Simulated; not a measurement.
# BaCa2Li2Si2, PBE: a self-consistent calculation at fixed positions

Program: an electronic-structure code (development build), plane waves with its own PAW datasets. The cell is a known structure type with other elements put in, then strained and with its atoms displaced. It was generated, and needn't be a real material.

## Input

Lengths are in Å, energies in eV and positions fractional. Keys for the starting density, mixing and convergence are left out.

```yaml
crystal:
  lattice:
    - [2.464006, 4.271357, -0.010547]
    - [-2.45872, 4.268305, 0.006847]
    - [-2.493477, 1.417696, 9.32251]
  atoms:
    - { symbol: Ba, position: [0.992695, 0.017412, 0.002891] }
    - { symbol: Ca, position: [0.813049, 0.309562, 0.568318] }
    - { symbol: Ca, position: [0.114846, 0.718771, 0.408963] }
    - { symbol: Li, position: [0.386179, 0.184817, 0.281362] }
    - { symbol: Li, position: [0.528175, 0.864711, 0.716553] }
    - { symbol: Si, position: [0.721591, 0.502498, 0.272224] }
    - { symbol: Si, position: [0.234198, 0.534236, 0.718713] }
kpoints:
  mp_grid: { grid: [4, 5, 2], shift: [0.0, 0.0, 0.5] }
magnetization:
  spin_polarized: false
scf:
  occupations: { method: fermi_dirac }
  lower_state_search: "off"
hamiltonian:
  pseudopotentials: { kind: paw }
  xc: pbe
basis:
  ecutwfc: 420
```

## Result

- Free energy: -11266.2083 eV per cell, -1609.4583 eV per atom (its zero depends on the PAW datasets)
- Energy extrapolated to zero smearing: -11266.1880 eV per cell
- Valence electrons: 44
- k-points at the start of the run: 20
- Spin: not polarised

Electrons near each atom are the smooth valence density's integral over a sphere (radii in Å: Ba 1.40, Ca 1.40, Li 1.40, Si 1.40). The spheres may overlap, only waves up to 11 Å⁻¹ are summed, and the values aren't ionic charges.

| Atom | Electrons |
|---|---|
| Ba 1 | 7.30 |
| Ca 2 | 8.54 |
| Ca 3 | 8.53 |
| Li 4 | 2.62 |
| Li 5 | 2.61 |
| Si 6 | 3.15 |
| Si 7 | 3.09 |

Long-wave Fourier components of the smooth valence density, as its integral over the cell times exp(-iG·r), in electrons:

| h k l | d, Å | Re | Im |
|---|---|---|---|
| 0 0 1 | 9.314 | -9.80 | -1.34 |
| 0 0 2 | 4.657 | 4.84 | 0.59 |
| 1 1 0 | 4.221 | 11.0 | 0.42 |
| 0 1 1 | 4.217 | 11.7 | -0.27 |
| 1 0 0 | 4.214 | 9.45 | 1.04 |
| 1 0 -1 | 4.088 | 1.84 | 0.29 |
| 1 1 1 | 4.082 | 1.63 | -0.75 |
| 0 1 0 | 4.071 | -0.71 | -0.08 |
| 0 1 2 | 3.648 | -4.98 | -1.45 |
| 1 1 -1 | 3.645 | -5.24 | -1.15 |
| 1 0 1 | 3.631 | -4.01 | -2.96 |
| 1 0 -2 | 3.402 | 3.32 | 0.68 |
| 1 1 2 | 3.392 | 3.08 | -1.21 |
| 0 1 -1 | 3.380 | 5.15 | -0.57 |

This state isn't known to be the ground state.
